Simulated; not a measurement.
# Er2O2I2, r2SCAN with spin-orbit coupling: a self-consistent calculation at fixed positions

Program: an electronic-structure code (development build), plane waves with its own PAW datasets. The cell is a known structure type with other elements put in, at an estimated volume. It was generated, and needn't be a real material.

## Input

Lengths are in Å, energies in eV and positions fractional. Keys for the starting density, mixing and convergence are left out.

```yaml
crystal:
  lattice:
    - [4.029207, 0.0, 0.0]
    - [0.0, 4.029207, 0.0]
    - [0.0, 0.0, 9.13998]
  atoms:
    - { symbol: Er, position: [0.0, 0.5, 0.13], spin: 3, spin_axis: [-0.41272, -0.87516, 0.25249] }
    - { symbol: Er, position: [0.5, 0.0, 0.87], spin: 3, spin_axis: [-0.41272, -0.87516, 0.25249] }
    - { symbol: O, position: [0.0, 0.0, 0.0] }
    - { symbol: O, position: [0.5, 0.5, 0.0] }
    - { symbol: I, position: [0.0, 0.5, 0.67] }
    - { symbol: I, position: [0.5, 0.0, 0.33] }
kpoints:
  mp_grid: { grid: [5, 5, 2], shift: [0.5, 0.5, 0.0] }
magnetization:
  noncollinear: true
  spin_orbit: true
scf:
  occupations: { method: fermi_dirac, width: 0.0533 }
hamiltonian:
  pseudopotentials: { kind: paw_fr }
  xc: r2scan
basis:
  ecutwfc: 500
```

## Result

- Free energy: -40336.2578 eV per cell, -6722.7096 eV per atom (its zero depends on the PAW datasets)
- Energy extrapolated to zero smearing: -40336.2578 eV per cell
- Valence electrons: 90
- k-points at the start of the run: 26
- Spin: spinor wavefunctions
- Total spin moment of the cell: about (-2.4, -5.2, 1.5) μB

Electrons near each atom are the smooth valence density's integral over a sphere (radii in Å: Er 1.40, O 0.95, I 1.40). The spheres may overlap, only waves up to 11 Å⁻¹ are summed, and the values aren't ionic charges. The spin moments are the program's own, under a smooth weight round each atom that overlaps its neighbours', so an atom can show some of a neighbour's spin and they needn't add up to the total.

| Atom | Electrons | Spin moment (x, y, z), μB |
|---|---|---|
| Er 1 | 19.70 | -1.18, -2.50, 0.72 |
| Er 2 | 19.70 | -1.18, -2.50, 0.72 |
| O 3 | 5.71 | -0.03, -0.06, 0.02 |
| O 4 | 5.71 | -0.03, -0.06, 0.02 |
| I 5 | 15.14 | 0.00, 0.00, 0.00 |
| I 6 | 15.14 | 0.00, 0.00, 0.00 |

Long-wave Fourier components of the smooth valence density, as the integral over the cell of the density times exp(-iG·r), in electrons:

| h k l | d, Å | Re | Im |
|---|---|---|---|
| 0 0 1 | 9.140 | 24.6 | 0.00 |
| 0 0 2 | 4.570 | -5.47 | 0.00 |
| 0 1 1 | 3.687 | 0.00 | 2.57 |
| 0 1 -1 | 3.687 | 0.00 | -2.57 |
| 1 0 1 | 3.687 | 0.00 | -2.57 |
| 1 0 -1 | 3.687 | 0.00 | 2.57 |
| 0 0 3 | 3.047 | 7.28 | 0.00 |
| 0 1 2 | 3.022 | 0.00 | 46.0 |
| 0 1 -2 | 3.022 | 0.00 | -46.0 |
| 1 0 2 | 3.022 | 0.00 | -46.0 |
| 1 0 -2 | 3.022 | 0.00 | 46.0 |
| 1 1 0 | 2.849 | -38.1 | 0.00 |
| 1 -1 0 | 2.849 | -38.1 | 0.00 |
| 1 1 1 | 2.720 | -0.94 | 0.00 |

A later search on this cell and these settings reached a state 12 meV per atom lower, so the state above isn't the ground state. An open f shell has many self-consistent states, and a run often ends in a higher one.
